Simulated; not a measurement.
# ReO6YSr2, a composed functional: a self-consistent calculation at fixed positions

Program: an electronic-structure code (development build), plane waves with its own PAW datasets. The cell is strained, with displaced atoms. It was generated, and needn't be a real material.

## Input

Lengths are in Å, energies in eV and positions fractional. Keys for the starting density, mixing and convergence are left out.

```yaml
crystal:
  lattice:
    - [-0.022917, 4.013318, 4.058948]
    - [4.069834, -0.032406, 4.068437]
    - [4.058188, 4.011161, -0.02076]
  atoms:
    - { symbol: Re, position: [0.00049, 0.001116, 0.002269] }
    - { symbol: O, position: [0.744643, 0.25352, 0.244674] }
    - { symbol: O, position: [0.248314, 0.753847, 0.240333] }
    - { symbol: O, position: [0.241809, 0.758675, 0.756613] }
    - { symbol: O, position: [0.746334, 0.250009, 0.760485] }
    - { symbol: O, position: [0.254142, 0.23714, 0.758989] }
    - { symbol: O, position: [0.752527, 0.747289, 0.249389] }
    - { symbol: "Y", position: [0.495306, 0.499411, 0.489929] }
    - { symbol: Sr, position: [0.24306, 0.254632, 0.247288] }
    - { symbol: Sr, position: [0.741691, 0.751372, 0.755038] }
kpoints:
  mp_grid: { grid: [4, 4, 4], shift: [0.5, 0.5, 0.5] }
magnetization:
  spin_polarized: false
scf:
  occupations: { method: cold, width: 0.0641 }
  lower_state_search: "off"
hamiltonian:
  pseudopotentials: { kind: paw }
  xc:
    exchange: { pbe: { weight: 1.0, kappa: 1.159, mu: 0.1151 } }
    correlation: pbesol
basis:
  ecutwfc: 420
```

## Result

- Free energy: -24866.2968 eV per cell, -2486.6297 eV per atom (its zero depends on the PAW datasets)
- Energy extrapolated to zero smearing: -24866.2972 eV per cell
- Valence electrons: 82
- k-points at the start of the run: 32
- Spin: not polarised

Electrons near each atom are the smooth valence density's integral over a sphere (radii in Å: Re 1.40, O 0.95, Y 1.40, Sr 1.40). The spheres may overlap, only waves up to 11 Å⁻¹ are summed, and the values aren't ionic charges.

| Atom | Electrons |
|---|---|
| Re 1 | 14.19 |
| O 2 | 5.74 |
| O 3 | 5.76 |
| O 4 | 5.70 |
| O 5 | 5.70 |
| O 6 | 5.72 |
| O 7 | 5.70 |
| Y 8 | 9.98 |
| Sr 9 | 8.00 |
| Sr 10 | 8.00 |

Long-wave Fourier components of the smooth valence density, as its integral over the cell times exp(-iG·r), in electrons:

| h k l | d, Å | Re | Im |
|---|---|---|---|
| 0 1 0 | 4.708 | 3.91 | -0.10 |
| 1 0 0 | 4.693 | 3.30 | -0.23 |
| 0 0 1 | 4.690 | 5.17 | -0.65 |
| 1 1 1 | 4.658 | 4.21 | -0.98 |
| 0 1 1 | 4.075 | 15.5 | 1.11 |
| 1 1 0 | 4.074 | 15.5 | -0.43 |
| 1 0 1 | 4.028 | 15.4 | -0.27 |
| 1 0 -1 | 2.885 | 12.9 | 0.11 |
| 1 -1 0 | 2.877 | 12.8 | -0.83 |
| 1 2 1 | 2.877 | 12.8 | 0.10 |
| 0 1 -1 | 2.875 | 12.8 | -1.23 |
| 2 1 1 | 2.854 | 12.6 | 1.42 |
| 1 1 2 | 2.853 | 12.6 | 0.46 |
| 1 -1 -1 | 2.461 | 1.37 | 0.20 |

This state isn't known to be the ground state.
